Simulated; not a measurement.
# Sr2NBr, a composed functional: a self-consistent calculation at fixed positions

Program: an electronic-structure code (development build), plane waves with its own PAW datasets. The cell is strained, with displaced atoms. It was generated, and needn't be a real material.

## Input

Lengths are in Å, energies in eV and positions fractional. Keys for the starting density, mixing and convergence are left out.

```yaml
crystal:
  lattice:
    - [3.839507, -0.004951, -0.002292]
    - [-1.924042, 3.381376, -0.009266]
    - [-0.001384, -2.274853, 7.292293]
  atoms:
    - { symbol: Sr, position: [0.305011, 0.480701, 0.654601] }
    - { symbol: Sr, position: [0.754208, 0.533876, 0.326361] }
    - { symbol: "N", position: [0.447766, 0.918505, 0.494533] }
    - { symbol: Br, position: [0.999901, 0.057334, 0.018351] }
kpoints:
  mp_grid: { grid: [6, 6, 3], shift: [0.0, 0.5, 0.0] }
magnetization:
  spin_polarized: false
scf:
  occupations: { method: cold, width: 0.0238 }
  lower_state_search: "off"
hamiltonian:
  pseudopotentials: { kind: paw }
  xc:
    exchange: { pbe: { weight: 1.0, kappa: 0.67, mu: 0.2056 } }
    correlation: lyp
basis:
  ecutwfc: 420
```

## Result

- Free energy: -10226.9351 eV per cell, -2556.7338 eV per atom (its zero depends on the PAW datasets)
- Energy extrapolated to zero smearing: -10226.9351 eV per cell
- Valence electrons: 32
- k-points at the start of the run: 54
- Spin: not polarised

Electrons near each atom are the smooth valence density's integral over a sphere (radii in Å: Sr 1.40, N 1.02, Br 1.40). The spheres may overlap, only waves up to 11 Å⁻¹ are summed, and the values aren't ionic charges.

| Atom | Electrons |
|---|---|
| Sr 1 | 8.28 |
| Sr 2 | 8.22 |
| N 3 | 4.83 |
| Br 4 | 6.14 |

Long-wave Fourier components of the smooth valence density, as the integral over the cell of the density times exp(-iG·r), in electrons:

| h k l | d, Å | Re | Im |
|---|---|---|---|
| 0 0 1 | 7.285 | -7.55 | -1.41 |
| 0 0 2 | 3.643 | 2.68 | -1.27 |
| 0 1 -1 | 3.342 | 3.61 | -3.11 |
| 1 -1 0 | 3.303 | 2.61 | 1.47 |
| 1 0 0 | 3.295 | -1.99 | -1.01 |
| 0 1 0 | 3.223 | -3.56 | 1.15 |
| 1 -1 1 | 3.198 | -2.88 | 1.04 |
| 1 0 -1 | 3.193 | -0.61 | 3.37 |
| 0 1 -2 | 2.882 | 11.3 | 0.35 |
| 1 -1 -1 | 2.848 | 11.3 | -0.71 |
| 1 0 1 | 2.841 | 13.9 | -0.07 |
| 0 1 1 | 2.665 | 4.48 | -2.58 |
| 1 -1 2 | 2.658 | 4.51 | 0.52 |
| 1 0 -2 | 2.656 | 6.35 | -2.52 |

This state isn't known to be the ground state.
